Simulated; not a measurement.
# PY, PBEsol: a self-consistent calculation at fixed positions

Program: an electronic-structure code (development build), plane waves with its own PAW datasets. The cell is strained, with displaced atoms. It was generated, and needn't be a real material.

## Input

Lengths are in Å, energies in eV and positions fractional. Keys for the starting density, mixing and convergence are left out.

```yaml
crystal:
  lattice:
    - [0.083916, 2.957244, 2.87852]
    - [2.830608, 0.110564, 2.851871]
    - [2.86777, 2.967757, 0.073403]
  atoms:
    - { symbol: P, position: [0.958105, 0.024439, 0.010201] }
    - { symbol: "Y", position: [0.493771, 0.472238, 0.568094] }
kpoints:
  mp_grid: { grid: [6, 6, 6], shift: [0.0, 0.5, 0.5] }
magnetization:
  spin_polarized: false
scf:
  occupations: { method: fermi_dirac }
  lower_state_search: "off"
hamiltonian:
  pseudopotentials: { kind: paw }
  xc: pbesol
basis:
  ecutwfc: 420
```

## Result

- Free energy: -4538.2917 eV per cell, -2269.1458 eV per atom (its zero depends on the PAW datasets)
- Energy extrapolated to zero smearing: -4538.2904 eV per cell
- Valence electrons: 16
- k-points at the start of the run: 108
- Spin: not polarised

Electrons near each atom are the smooth valence density's integral over a sphere (radii in Å: P 1.39, Y 1.40). The spheres may overlap, only waves up to 11 Å⁻¹ are summed, and the values aren't ionic charges.

| Atom | Electrons |
|---|---|
| P 1 | 4.61 |
| Y 2 | 8.90 |

Long-wave Fourier components of the smooth valence density, as its integral over the cell times exp(-iG·r), in electrons:

| h k l | d, Å | Re | Im |
|---|---|---|---|
| 1 1 1 | 3.389 | -3.46 | 1.39 |
| 0 0 1 | 3.276 | -3.03 | 2.27 |
| 1 0 0 | 3.259 | -3.62 | 0.36 |
| 0 1 0 | 3.221 | -3.47 | -1.33 |
| 1 0 1 | 2.904 | 6.32 | -1.53 |
| 1 1 0 | 2.827 | 6.34 | 1.20 |
| 0 1 1 | 2.805 | 6.18 | -1.54 |
| 2 1 1 | 2.061 | 3.31 | -0.41 |
| 1 1 2 | 2.061 | 2.77 | -1.80 |
| 1 2 1 | 2.007 | 3.14 | -0.14 |
| 0 1 -1 | 1.992 | 2.60 | 1.56 |
| 1 -1 0 | 1.976 | 2.97 | -0.27 |
| 1 0 -1 | 1.976 | 2.71 | 1.33 |
| 2 1 2 | 1.782 | -1.87 | 1.26 |

This state isn't known to be the ground state.
